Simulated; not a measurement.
# Cs4S8Si2, r2SCAN: a self-consistent calculation at fixed positions

Program: an electronic-structure code (development build), plane waves with its own PAW datasets. The cell is a slab in vacuum. It was generated, and needn't be a real material.

## Input

Lengths are in Å, energies in eV and positions fractional. Keys for the starting density, mixing and convergence are left out.

```yaml
crystal:
  lattice:
    - [9.148908, 0.0, 0.0]
    - [0.332962, 8.303485, 0.0]
    - [0.0, 0.0, 20.56687716]
  atoms:
    - { symbol: Cs, position: [0.268922, 0.510013, 0.48165866] }
    - { symbol: Cs, position: [0.15372, 0.94768, 0.62797052] }
    - { symbol: Cs, position: [0.300334, 0.035672, 0.37045064] }
    - { symbol: Cs, position: [0.814084, 0.853358, 0.44680824] }
    - { symbol: S, position: [0.98764, 0.579363, 0.57908465] }
    - { symbol: S, position: [0.458422, 0.866656, 0.53210421] }
    - { symbol: S, position: [0.028201, 0.21836, 0.46613755] }
    - { symbol: S, position: [0.427119, 0.253233, 0.61818133] }
    - { symbol: S, position: [0.863889, 0.242493, 0.62954936] }
    - { symbol: S, position: [0.766711, 0.017724, 0.60294238] }
    - { symbol: S, position: [0.598807, 0.206853, 0.47251738] }
    - { symbol: S, position: [0.690476, 0.441791, 0.49976444] }
    - { symbol: Si, position: [0.922979, 0.357493, 0.54891852] }
    - { symbol: Si, position: [0.543836, 0.096305, 0.5629139] }
kpoints:
  mp_grid: { grid: [2, 2, 1], shift: [0.5, 0.0, 0.0] }
magnetization:
  spin_polarized: false
scf:
  occupations: { method: fermi_dirac }
hamiltonian:
  pseudopotentials: { kind: paw }
  xc: r2scan
basis:
  ecutwfc: 500
```

## Result

- Free energy: -31280.3260 eV per cell, -2234.3090 eV per atom (its zero depends on the PAW datasets)
- Energy extrapolated to zero smearing: -31280.3258 eV per cell
- Valence electrons: 92
- k-points at the start of the run: 2
- Spin: not polarised

Electrons near each atom are the smooth valence density's integral over a sphere (radii in Å: Cs 1.40, S 1.32, Si 1.40). The spheres may overlap, only waves up to 11 Å⁻¹ are summed, and the values aren't ionic charges.

| Atom | Electrons |
|---|---|
| Cs 1 | 6.69 |
| Cs 2 | 6.68 |
| Cs 3 | 6.66 |
| Cs 4 | 6.67 |
| S 5 | 5.41 |
| S 6 | 5.32 |
| S 7 | 5.30 |
| S 8 | 5.44 |
| S 9 | 5.52 |
| S 10 | 5.35 |
| S 11 | 5.42 |
| S 12 | 5.22 |
| Si 13 | 3.97 |
| Si 14 | 4.04 |

Long-wave Fourier components of the smooth valence density, as its integral over the cell times exp(-iG·r), in electrons:

| h k l | d, Å | Re | Im |
|---|---|---|---|
| 0 0 1 | 20.567 | -78.1 | 12.9 |
| 0 0 2 | 10.283 | 45.3 | -17.5 |
| 1 0 0 | 9.142 | 2.05 | 2.08 |
| 1 0 1 | 8.354 | -5.02 | 0.30 |
| 1 0 -1 | 8.354 | 3.27 | -7.89 |
| 0 1 0 | 8.303 | 13.7 | -15.0 |
| 0 1 1 | 7.700 | -3.93 | 12.7 |
| 0 1 -1 | 7.700 | -12.5 | 10.9 |
| 0 0 3 | 6.856 | -12.7 | 11.7 |
| 1 0 2 | 6.832 | 3.37 | 2.34 |
| 1 0 -2 | 6.832 | -7.16 | 11.9 |
| 0 1 2 | 6.460 | -9.44 | -5.89 |
| 0 1 -2 | 6.460 | 1.30 | -3.64 |
| 1 1 0 | 6.273 | -1.73 | 1.75 |

This state isn't known to be the ground state.
